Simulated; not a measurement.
# Mn4Sn4Ir4, PBE: a self-consistent calculation at fixed positions

Program: an electronic-structure code (development build), plane waves with its own PAW datasets. The cell is a crystal's, with a point defect. It was generated, and needn't be a real material.

## Input

Lengths are in Å, energies in eV and positions fractional. Keys for the starting density, mixing and convergence are left out.

```yaml
crystal:
  lattice:
    - [-3.262513, 6.37631, 3.224955]
    - [3.180736, -3.117938, 6.227698]
    - [3.156648, 3.126948, 0.016549]
  atoms:
    - { symbol: Mn, position: [0.968265, 0.034331, 0.054386] }
    - { symbol: Sn, position: [0.064442, 0.479623, 0.437566] }
    - { symbol: Mn, position: [0.495767, 0.745045, 0.779046] }
    - { symbol: Mn, position: [0.496197, 0.240971, 0.21348] }
    - { symbol: Sn, position: [0.056388, 0.151912, 0.427944] }
    - { symbol: Mn, position: [0.134065, 0.684158, 0.949093] }
    - { symbol: Sn, position: [0.600497, 0.933842, 0.201227] }
    - { symbol: Sn, position: [0.572693, 0.391773, 0.734266] }
    - { symbol: Ir, position: [0.20735, 0.348391, 0.882163] }
    - { symbol: Ir, position: [0.237003, 0.849446, 0.339104] }
    - { symbol: Ir, position: [0.693216, 0.117201, 0.680901] }
    - { symbol: Ir, position: [0.793569, 0.642752, 0.077125] }
kpoints:
  mp_grid: { grid: [3, 3, 4], shift: [0.0, 0.5, 0.0] }
magnetization:
  spin_polarized: false
scf:
  occupations: { method: fermi_dirac }
  lower_state_search: "off"
hamiltonian:
  pseudopotentials: { kind: paw }
  xc: pbe
basis:
  ecutwfc: 420
```

## Result

- Free energy: -87419.4865 eV per cell, -7284.9572 eV per atom (its zero depends on the PAW datasets)
- Energy extrapolated to zero smearing: -87419.0562 eV per cell
- Valence electrons: 184
- k-points at the start of the run: 19
- Spin: not polarised

Electrons near each atom are the smooth valence density's integral over a sphere (radii in Å: Mn 1.40, Sn 1.40, Ir 1.40). The spheres may overlap, only waves up to 11 Å⁻¹ are summed, and the values aren't ionic charges.

| Atom | Electrons |
|---|---|
| Mn 1 | 14.59 |
| Sn 2 | 12.41 |
| Mn 3 | 14.11 |
| Mn 4 | 14.41 |
| Sn 5 | 12.82 |
| Mn 6 | 14.59 |
| Sn 7 | 12.56 |
| Sn 8 | 12.60 |
| Ir 9 | 15.88 |
| Ir 10 | 15.73 |
| Ir 11 | 16.01 |
| Ir 12 | 15.56 |

Long-wave Fourier components of the smooth valence density, as the integral over the cell of the density times exp(-iG·r), in electrons:

| h k l | d, Å | Re | Im |
|---|---|---|---|
| 0 1 0 | 7.532 | 6.88 | -3.23 |
| 1 0 0 | 7.423 | 1.09 | -5.61 |
| 1 -1 0 | 5.837 | -8.52 | 10.1 |
| 1 1 0 | 4.868 | 1.44 | 13.7 |
| 0 0 1 | 4.260 | 20.3 | -4.73 |
| 1 0 1 | 4.253 | -3.86 | -9.75 |
| 0 1 1 | 3.811 | -0.28 | -3.62 |
| 1 -1 1 | 3.770 | -2.42 | -3.96 |
| 0 2 0 | 3.766 | -15.2 | -6.67 |
| 2 0 0 | 3.712 | 14.2 | -45.1 |
| 1 1 1 | 3.640 | -10.9 | 26.4 |
| 1 -2 0 | 3.632 | -3.71 | 40.0 |
| 0 1 -1 | 3.614 | -10.2 | 35.5 |
| 2 -1 0 | 3.595 | 14.7 | 18.2 |

This state isn't known to be the ground state. Spin polarisation was switched off, and a magnetic state may lie much lower.
